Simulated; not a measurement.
# NaCd4Se3, PBEsol: a self-consistent calculation at fixed positions

Program: an electronic-structure code (development build), plane waves with its own PAW datasets. The cell is a known structure type with other elements put in, then strained and with its atoms displaced. It was generated, and needn't be a real material.

## Input

Lengths are in Å, energies in eV and positions fractional. Keys for the starting density, mixing and convergence are left out.

```yaml
crystal:
  lattice:
    - [2.327814, 3.986002, -0.023669]
    - [-2.265952, 3.950285, -0.007712]
    - [-0.060837, -2.691093, 11.711139]
  atoms:
    - { symbol: Na, position: [0.501155, 0.484277, 0.5097] }
    - { symbol: Cd, position: [0.085486, 0.091888, 0.271353] }
    - { symbol: Cd, position: [0.854874, 0.960101, 0.713217] }
    - { symbol: Cd, position: [0.338216, 0.283139, 0.899918] }
    - { symbol: Cd, position: [0.713999, 0.629462, 0.090908] }
    - { symbol: Se, position: [0.239283, 0.220969, 0.662828] }
    - { symbol: Se, position: [0.752591, 0.807194, 0.335921] }
    - { symbol: Se, position: [0.919838, 0.032632, 0.972863] }
kpoints:
  mp_grid: { grid: [5, 5, 2], shift: [0.0, 0.5, 0.0] }
magnetization:
  spin_polarized: false
scf:
  occupations: { method: gaussian, width: 0.045 }
  lower_state_search: "off"
hamiltonian:
  pseudopotentials: { kind: paw }
  xc: pbesol
basis:
  ecutwfc: 420
```

## Result

- Free energy: -50485.9892 eV per cell, -6310.7487 eV per atom (its zero depends on the PAW datasets)
- Energy extrapolated to zero smearing: -50485.9870 eV per cell
- Valence electrons: 137
- k-points at the start of the run: 26
- Spin: not polarised

Electrons near each atom are the smooth valence density's integral over a sphere (radii in Å: Na 1.40, Cd 1.40, Se 1.40). The spheres may overlap, only waves up to 11 Å⁻¹ are summed, and the values aren't ionic charges.

| Atom | Electrons |
|---|---|
| Na 1 | 8.18 |
| Cd 2 | 18.64 |
| Cd 3 | 18.74 |
| Cd 4 | 18.78 |
| Cd 5 | 18.68 |
| Se 6 | 15.03 |
| Se 7 | 14.95 |
| Se 8 | 15.04 |

Long-wave Fourier components of the smooth valence density, as its integral over the cell times exp(-iG·r), in electrons:

| h k l | d, Å | Re | Im |
|---|---|---|---|
| 0 0 1 | 11.700 | 15.5 | 3.67 |
| 0 0 2 | 5.850 | -12.0 | 1.20 |
| 1 0 0 | 3.972 | 16.1 | 12.5 |
| 1 1 -1 | 3.946 | 33.5 | -0.83 |
| 0 1 0 | 3.925 | 26.0 | -12.4 |
| 1 0 -1 | 3.911 | -12.6 | 11.2 |
| 0 0 3 | 3.900 | 37.8 | 9.50 |
| 1 1 0 | 3.864 | -11.5 | 3.97 |
| 0 1 -1 | 3.851 | -24.8 | -9.31 |
| 1 0 1 | 3.628 | 20.0 | 1.34 |
| 1 1 -2 | 3.626 | 29.4 | 2.11 |
| 0 1 1 | 3.604 | 22.3 | 1.43 |
| 1 0 -2 | 3.492 | -30.7 | 5.45 |
| 1 1 1 | 3.443 | -34.7 | -1.90 |

This state isn't known to be the ground state.
